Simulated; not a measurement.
# Ba6Pd6, a composed functional: a self-consistent calculation at fixed positions

Program: an electronic-structure code (development build), plane waves with its own PAW datasets. The cell is a slab in vacuum. It was generated, and needn't be a real material.

## Input

Lengths are in Å, energies in eV and positions fractional. Keys for the starting density, mixing and convergence are left out.

```yaml
crystal:
  lattice:
    - [12.361871, 0.0, 0.0]
    - [5.382117, -11.316979, 0.0]
    - [0.0, 0.0, 21.712456]
  atoms:
    - { symbol: Ba, position: [0.214969, 0.45389, 0.105346] }
    - { symbol: Ba, position: [0.977735, 0.172181, 0.291474] }
    - { symbol: Ba, position: [0.716385, 0.932455, 0.476457] }
    - { symbol: Ba, position: [0.598024, 0.350718, 0.015569] }
    - { symbol: Ba, position: [0.365778, 0.068907, 0.206508] }
    - { symbol: Ba, position: [0.097795, 0.789278, 0.378553] }
    - { symbol: Pd, position: [0.894449, 0.911868, 0.084109] }
    - { symbol: Pd, position: [0.665946, 0.615537, 0.245654] }
    - { symbol: Pd, position: [0.402635, 0.369557, 0.433357] }
    - { symbol: Pd, position: [0.797036, 0.755554, 0.158103] }
    - { symbol: Pd, position: [0.534531, 0.492051, 0.338301] }
    - { symbol: Pd, position: [0.273315, 0.242293, 0.507997] }
kpoints:
  mp_grid: { grid: [2, 2, 1], shift: [0.0, 0.5, 0.0] }
magnetization:
  spin_polarized: false
scf:
  occupations: { method: cold, width: 0.0522 }
  lower_state_search: "off"
hamiltonian:
  pseudopotentials: { kind: paw }
  xc:
    exchange: { pbe: { weight: 1.0, kappa: 1.005, mu: 0.2487 } }
    correlation: pbe
basis:
  ecutwfc: 420
```

## Result

- Free energy: -77865.4492 eV per cell, -6488.7874 eV per atom (its zero depends on the PAW datasets)
- Energy extrapolated to zero smearing: -77865.4575 eV per cell
- Valence electrons: 168
- k-points at the start of the run: 2
- Spin: not polarised

Electrons near each atom are the smooth valence density's integral over a sphere (radii in Å: Ba 1.40, Pd 1.40). The spheres may overlap, only waves up to 11 Å⁻¹ are summed, and the values aren't ionic charges.

| Atom | Electrons |
|---|---|
| Ba 1 | 7.24 |
| Ba 2 | 7.24 |
| Ba 3 | 7.22 |
| Ba 4 | 7.22 |
| Ba 5 | 7.24 |
| Ba 6 | 7.24 |
| Pd 7 | 16.95 |
| Pd 8 | 16.92 |
| Pd 9 | 16.92 |
| Pd 10 | 16.92 |
| Pd 11 | 16.92 |
| Pd 12 | 16.96 |

Long-wave Fourier components of the smooth valence density, as the integral over the cell of the density times exp(-iG·r), in electrons:

| h k l | d, Å | Re | Im |
|---|---|---|---|
| 0 0 1 | 21.712 | -17.2 | -97.2 |
| 0 1 0 | 11.317 | -17.5 | -1.90 |
| 1 0 0 | 11.164 | -21.0 | 13.6 |
| 0 0 2 | 10.856 | 9.75 | -4.48 |
| 1 1 0 | 10.522 | -9.03 | 33.8 |
| 0 1 1 | 10.036 | 31.2 | 46.0 |
| 0 1 -1 | 10.036 | -6.69 | 13.8 |
| 1 0 1 | 9.928 | 48.8 | 44.6 |
| 1 0 -1 | 9.928 | 3.80 | 24.8 |
| 1 1 1 | 9.469 | 3.86 | -2.02 |
| 1 1 -1 | 9.469 | 3.56 | 1.06 |
| 0 1 2 | 7.834 | 32.8 | -58.5 |
| 0 1 -2 | 7.834 | -10.4 | -7.40 |
| 1 0 2 | 7.783 | 18.0 | -55.1 |

This state isn't known to be the ground state.
